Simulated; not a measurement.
# In2ZnTe4, a composed functional: a self-consistent calculation at fixed positions

Program: an electronic-structure code (development build), plane waves with its own PAW datasets. The cell is strained, with displaced atoms. It was generated, and needn't be a real material.

## Input

Lengths are in Å, energies in eV and positions fractional. Keys for the starting density, mixing and convergence are left out.

```yaml
crystal:
  lattice:
    - [0.031197, 5.977131, 0.096324]
    - [6.046497, 0.031197, 0.004638]
    - [3.034211, 2.907872, -5.901519]
  atoms:
    - { symbol: In, position: [0.52941, 0.522342, 0.945067] }
    - { symbol: In, position: [0.765008, 0.276998, 0.512897] }
    - { symbol: Zn, position: [0.038748, 0.019222, 0.945962] }
    - { symbol: Te, position: [0.343752, 0.38269, 0.750405] }
    - { symbol: Te, position: [0.646386, 0.163503, 0.213377] }
    - { symbol: Te, position: [0.892909, 0.886243, 0.722964] }
    - { symbol: Te, position: [0.139666, 0.605465, 0.258764] }
kpoints:
  mp_grid: { grid: [4, 4, 3], shift: [0.5, 0.0, 0.0] }
magnetization:
  spin_polarized: false
scf:
  occupations: { method: fermi_dirac }
  lower_state_search: "off"
hamiltonian:
  pseudopotentials: { kind: paw }
  xc: { exchange: r2scan, correlation: pbe }
basis:
  ecutwfc: 500
```

## Result

- Free energy: -42526.6075 eV per cell, -6075.2296 eV per atom (its zero depends on the PAW datasets)
- Energy extrapolated to zero smearing: -42526.6075 eV per cell
- Valence electrons: 102
- k-points at the start of the run: 24
- Spin: not polarised

Electrons near each atom are the smooth valence density's integral over a sphere (radii in Å: In 1.40, Zn 1.40, Te 1.40). The spheres may overlap, only waves up to 11 Å⁻¹ are summed, and the values aren't ionic charges.

| Atom | Electrons |
|---|---|
| In 1 | 11.79 |
| In 2 | 11.72 |
| Zn 3 | 11.37 |
| Te 4 | 14.39 |
| Te 5 | 14.26 |
| Te 6 | 14.40 |
| Te 7 | 14.29 |

Long-wave Fourier components of the smooth valence density, as its integral over the cell times exp(-iG·r), in electrons:

| h k l | d, Å | Re | Im |
|---|---|---|---|
| 0 0 1 | 5.950 | 9.57 | 8.09 |
| 1 0 0 | 5.410 | 4.19 | 7.48 |
| 0 1 0 | 5.393 | -5.23 | -13.6 |
| 0 1 1 | 5.388 | 0.35 | 9.57 |
| 1 0 1 | 5.271 | -2.91 | -7.18 |
| 1 1 1 | 4.272 | 10.2 | -0.44 |
| 1 -1 0 | 4.228 | 9.53 | 1.31 |
| 1 1 0 | 3.510 | 28.8 | 33.5 |
| 1 -1 -1 | 3.483 | 21.7 | -47.7 |
| 1 1 2 | 3.431 | 27.3 | -39.4 |
| 1 -1 1 | 3.411 | 20.5 | 44.8 |
| 1 0 -1 | 3.355 | -5.20 | -9.32 |
| 0 1 -1 | 3.318 | 3.71 | 1.42 |
| 0 1 2 | 3.314 | -0.90 | -10.9 |

This state isn't known to be the ground state.
